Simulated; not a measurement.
# Sb2Co3S2, a composed functional: a self-consistent calculation at fixed positions

Program: an electronic-structure code (development build), plane waves with its own PAW datasets. The cell is a known structure type with other elements put in, at an estimated volume. It was generated, and needn't be a real material.

## Input

Lengths are in Å, energies in eV and positions fractional. Keys for the starting density, mixing and convergence are left out.

```yaml
crystal:
  lattice:
    - [0.0, -3.104089, 4.458541]
    - [2.629247, -1.649964, -4.458541]
    - [2.983368, 1.649964, 4.458541]
  atoms:
    - { symbol: Sb, position: [0.0, 0.0, 0.0] }
    - { symbol: Co, position: [0.0, 0.5, 0.5] }
    - { symbol: Co, position: [0.5, 0.0, 0.5] }
    - { symbol: Co, position: [0.0, 0.0, 0.5] }
    - { symbol: S, position: [0.721, 0.279, 0.837] }
    - { symbol: S, position: [0.279, 0.721, 0.163] }
    - { symbol: Sb, position: [0.5, 0.5, 0.5] }
kpoints:
  mp_grid: { grid: [3, 3, 2], shift: [0, 0, 0] }
magnetization:
  spin_polarized: false
scf:
  occupations: { method: fermi_dirac }
hamiltonian:
  pseudopotentials: { kind: paw }
  xc: { preset: r2scan0, exx: 0.11 }
basis:
  ecutwfc: 500
```

## Result

The hybrid ran on the mesh above. Its free energy and density were then corrected to a 4×4×4 mesh, by adding the change that an r2SCAN run showed between the two meshes.

- Free energy: -30199.6539 eV per cell, -4314.2363 eV per atom (its zero depends on the PAW datasets)
- Valence electrons: 93
- k-points at the start of the run: 8
- Spin: not polarised

Electrons near each atom are the smooth valence density's integral over a sphere (radii in Å: Sb 1.40, Co 1.39, S 1.32). The spheres may overlap, only waves up to 11 Å⁻¹ are summed, and the values aren't ionic charges.

| Atom | Electrons |
|---|---|
| Sb 1 | 12.92 |
| Co 2 | 17.00 |
| Co 3 | 17.00 |
| Co 4 | 16.99 |
| S 5 | 5.50 |
| S 6 | 5.50 |
| Sb 7 | 13.00 |

Long-wave Fourier components of the smooth valence density, as its integral over the cell times exp(-iG·r), in electrons:

| h k l | d, Å | Re | Im |
|---|---|---|---|
| 0 0 1 | 4.654 | -40.2 | 0.00 |
| 1 0 0 | 4.458 | 13.2 | 0.00 |
| 0 1 0 | 4.458 | 13.2 | 0.00 |
| 1 -1 1 | 4.458 | 13.2 | 0.00 |
| 0 1 -1 | 3.902 | 0.22 | 0.00 |
| 1 0 1 | 3.902 | 0.22 | 0.00 |
| 1 -1 0 | 3.902 | 0.22 | 0.00 |
| 0 1 1 | 2.803 | 7.83 | 0.00 |
| 1 0 -1 | 2.803 | 7.83 | 0.00 |
| 1 -1 2 | 2.803 | 7.83 | 0.00 |
| 1 1 0 | 2.716 | 8.37 | 0.00 |
| 2 -1 1 | 2.716 | 8.38 | 0.00 |
| 1 -2 1 | 2.716 | 8.38 | 0.00 |
| 0 1 -2 | 2.401 | 8.34 | 0.00 |

This state isn't known to be the ground state.
